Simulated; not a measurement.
# Ho2N2, PBE: a self-consistent calculation at fixed positions

Program: an electronic-structure code (development build), plane waves with its own PAW datasets. The cell is a known structure type with other elements put in, at an estimated volume. It was generated, and needn't be a real material.

## Input

Lengths are in Å, energies in eV and positions fractional. Keys for the starting density, mixing and convergence are left out.

```yaml
crystal:
  lattice:
    - [4.83997081, 2.4199854, 2.4199854]
    - [2.4199854, 4.83997081, 2.4199854]
    - [2.4199854, 2.4199854, 4.83997081]
  atoms:
    - { symbol: Ho, position: [0.0, 0.0, 0.0], spin: 4.0 }
    - { symbol: Ho, position: [0.5, 0.5, 0.5], spin: -4.0 }
    - { symbol: "N", position: [0.25, 0.25, 0.25] }
    - { symbol: "N", position: [0.75, 0.75, 0.75] }
kpoints:
  mp_grid: { grid: [6, 6, 6], shift: [0.0, 0.0, 0.0] }
magnetization:
  spin_polarized: true
scf:
  occupations: { method: fermi_dirac }
hamiltonian:
  pseudopotentials: { kind: paw }
  xc: pbe
basis:
  ecutwfc: 420
```

## Result

- Free energy: -23412.5887 eV per cell, -5853.1472 eV per atom (its zero depends on the PAW datasets)
- Energy extrapolated to zero smearing: -23412.5654 eV per cell
- Valence electrons: 52
- k-points at the start of the run: 32
- Spin: collinear
- Total spin moment of the cell: about 0.0 μB

Electrons near each atom are the smooth valence density's integral over a sphere (radii in Å: Ho 1.40, N 1.02). The spheres may overlap, only waves up to 11 Å⁻¹ are summed, and the values aren't ionic charges. The spin moments are the program's own, from other spheres that don't overlap.

| Atom | Electrons | Spin moment, μB |
|---|---|---|
| Ho 1 | 19.02 | 3.83 |
| Ho 2 | 19.02 | -3.83 |
| N 3 | 4.85 | 0.00 |
| N 4 | 4.85 | 0.00 |

Long-wave Fourier components of the smooth valence density, as its integral over the cell times exp(-iG·r), in electrons:

| h k l | d, Å | Re | Im |
|---|---|---|---|
| 0 1 1 | 2.794 | 19.0 | 0.00 |
| 1 0 1 | 2.794 | 19.0 | 0.00 |
| 1 1 0 | 2.794 | 19.0 | 0.00 |
| 2 2 2 | 2.794 | 19.0 | 0.00 |
| 2 1 1 | 2.420 | 28.4 | 0.00 |
| 1 1 2 | 2.420 | 28.4 | 0.00 |
| 1 2 1 | 2.420 | 28.4 | 0.00 |
| 1 0 -1 | 1.711 | 17.8 | 0.00 |
| 1 -1 0 | 1.711 | 17.8 | 0.00 |
| 0 1 -1 | 1.711 | 17.8 | 0.00 |
| 3 2 3 | 1.711 | 17.8 | 0.00 |
| 3 3 2 | 1.711 | 17.8 | 0.00 |
| 2 3 3 | 1.711 | 17.8 | 0.00 |
| 2 0 0 | 1.459 | 9.45 | 0.00 |

This state isn't known to be the ground state. An open f shell has many self-consistent states, and a run often ends in a higher one.
